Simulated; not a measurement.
# Li2Rh2Sn8, PBE: a self-consistent calculation at fixed positions

Program: an electronic-structure code (development build), plane waves with its own PAW datasets. The cell is strained, with displaced atoms. It was generated, and needn't be a real material.

## Input

Lengths are in Å, energies in eV and positions fractional. Keys for the starting density, mixing and convergence are left out.

```yaml
crystal:
  lattice:
    - [-0.016583, 6.622921, -0.081037]
    - [6.682333, -0.016583, -0.016419]
    - [3.347037, 3.373069, -5.705879]
  atoms:
    - { symbol: Li, position: [0.99828, 0.01369, 0.987913] }
    - { symbol: Li, position: [0.515368, 0.530887, 0.991934] }
    - { symbol: Rh, position: [0.274963, 0.253717, 0.515783] }
    - { symbol: Rh, position: [0.741025, 0.764182, 0.501683] }
    - { symbol: Sn, position: [0.68543, 0.491697, 0.307164] }
    - { symbol: Sn, position: [0.512114, 0.008302, 0.270752] }
    - { symbol: Sn, position: [0.040527, 0.227037, 0.24259] }
    - { symbol: Sn, position: [0.176676, 0.693783, 0.283186] }
    - { symbol: Sn, position: [0.777563, 0.324695, 0.73312] }
    - { symbol: Sn, position: [0.959038, 0.778133, 0.743173] }
    - { symbol: Sn, position: [0.48975, 0.996862, 0.680365] }
    - { symbol: Sn, position: [0.301904, 0.475513, 0.705886] }
kpoints:
  mp_grid: { grid: [3, 3, 3], shift: [0.0, 0.0, 0.5] }
magnetization:
  spin_polarized: false
scf:
  occupations: { method: fermi_dirac }
  lower_state_search: "off"
hamiltonian:
  pseudopotentials: { kind: paw }
  xc: pbe
basis:
  ecutwfc: 420
```

## Result

- Free energy: -61411.2787 eV per cell, -5117.6066 eV per atom (its zero depends on the PAW datasets)
- Energy extrapolated to zero smearing: -61411.2241 eV per cell
- Valence electrons: 152
- k-points at the start of the run: 14
- Spin: not polarised

Electrons near each atom are the smooth valence density's integral over a sphere (radii in Å: Li 1.40, Rh 1.40, Sn 1.40). The spheres may overlap, only waves up to 11 Å⁻¹ are summed, and the values aren't ionic charges.

| Atom | Electrons |
|---|---|
| Li 1 | 2.80 |
| Li 2 | 2.85 |
| Rh 3 | 16.50 |
| Rh 4 | 16.39 |
| Sn 5 | 12.43 |
| Sn 6 | 12.27 |
| Sn 7 | 12.21 |
| Sn 8 | 12.26 |
| Sn 9 | 12.28 |
| Sn 10 | 12.23 |
| Sn 11 | 12.42 |
| Sn 12 | 12.40 |

Long-wave Fourier components of the smooth valence density, as its integral over the cell times exp(-iG·r), in electrons:

| h k l | d, Å | Re | Im |
|---|---|---|---|
| 1 0 1 | 5.777 | 7.00 | -1.38 |
| 0 1 1 | 5.766 | 0.93 | -3.31 |
| 0 1 0 | 5.741 | -4.46 | -2.09 |
| 0 0 1 | 5.656 | -42.0 | 1.45 |
| 1 0 0 | 5.654 | -5.01 | 1.29 |
| 1 -1 0 | 4.715 | 6.93 | -4.35 |
| 1 1 1 | 4.691 | 8.61 | -6.40 |
| 1 1 2 | 3.649 | -15.2 | 9.98 |
| 1 -1 1 | 3.647 | -11.2 | 6.56 |
| 1 -1 -1 | 3.597 | -17.8 | -1.57 |
| 1 1 0 | 3.574 | -21.0 | 4.30 |
| 0 2 1 | 3.341 | -2.77 | -4.96 |
| 1 0 2 | 3.312 | -12.7 | 3.89 |
| 2 0 1 | 3.311 | -4.60 | -7.23 |

This state isn't known to be the ground state.
